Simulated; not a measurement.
# NBiCa3, a composed functional: a self-consistent calculation at fixed positions

Program: an electronic-structure code (development build), plane waves with its own PAW datasets. The cell is strained, with displaced atoms. It was generated, and needn't be a real material.

## Input

Lengths are in Å, energies in eV and positions fractional. Keys for the starting density, mixing and convergence are left out.

```yaml
crystal:
  lattice:
    - [4.856132, 0.071104, 0.110025]
    - [0.071104, 4.910331, -0.053307]
    - [0.110025, -0.053307, 5.076756]
  atoms:
    - { symbol: "N", position: [0.544133, 0.528054, 0.473002] }
    - { symbol: Bi, position: [0.946843, 0.991265, 0.040565] }
    - { symbol: Ca, position: [0.051372, 0.515155, 0.500376] }
    - { symbol: Ca, position: [0.425605, 0.01826, 0.490768] }
    - { symbol: Ca, position: [0.501308, 0.494326, 0.964103] }
kpoints:
  mp_grid: { grid: [4, 4, 4], shift: [0.5, 0.5, 0.5] }
magnetization:
  spin_polarized: false
scf:
  occupations: { method: fermi_dirac }
  lower_state_search: "off"
hamiltonian:
  pseudopotentials: { kind: paw }
  xc: { exchange: { b88: 0.49, pbe: 0.51 }, correlation: pbesol }
basis:
  ecutwfc: 420
```

## Result

- Free energy: -18292.4486 eV per cell, -3658.4897 eV per atom (its zero depends on the PAW datasets)
- Energy extrapolated to zero smearing: -18292.4484 eV per cell
- Valence electrons: 50
- k-points at the start of the run: 32
- Spin: not polarised

Electrons near each atom are the smooth valence density's integral over a sphere (radii in Å: N 1.02, Bi 1.40, Ca 1.40). The spheres may overlap, only waves up to 11 Å⁻¹ are summed, and the values aren't ionic charges.

| Atom | Electrons |
|---|---|
| N 1 | 4.69 |
| Bi 2 | 12.99 |
| Ca 3 | 8.57 |
| Ca 4 | 8.53 |
| Ca 5 | 8.49 |

Long-wave Fourier components of the smooth valence density, as its integral over the cell times exp(-iG·r), in electrons:

| h k l | d, Å | Re | Im |
|---|---|---|---|
| 0 0 1 | 5.072 | -1.09 | -2.48 |
| 0 1 0 | 4.908 | -0.60 | 1.04 |
| 1 0 0 | 4.851 | -0.68 | -0.73 |
| 1 0 1 | 3.587 | 6.73 | 4.19 |
| 0 1 -1 | 3.567 | 6.65 | 3.20 |
| 1 1 0 | 3.503 | 6.85 | 2.29 |
| 0 1 1 | 3.488 | 6.98 | -3.76 |
| 1 0 -1 | 3.430 | 4.91 | 9.20 |
| 1 -1 0 | 3.400 | 7.57 | -0.19 |
| 1 1 1 | 2.905 | 19.5 | 3.31 |
| 1 -1 1 | 2.887 | 19.1 | 2.95 |
| 1 1 -1 | 2.860 | 18.6 | 4.76 |
| 1 -1 -1 | 2.765 | 17.7 | 4.54 |
| 0 0 2 | 2.536 | 22.3 | 0.50 |

This state isn't known to be the ground state.
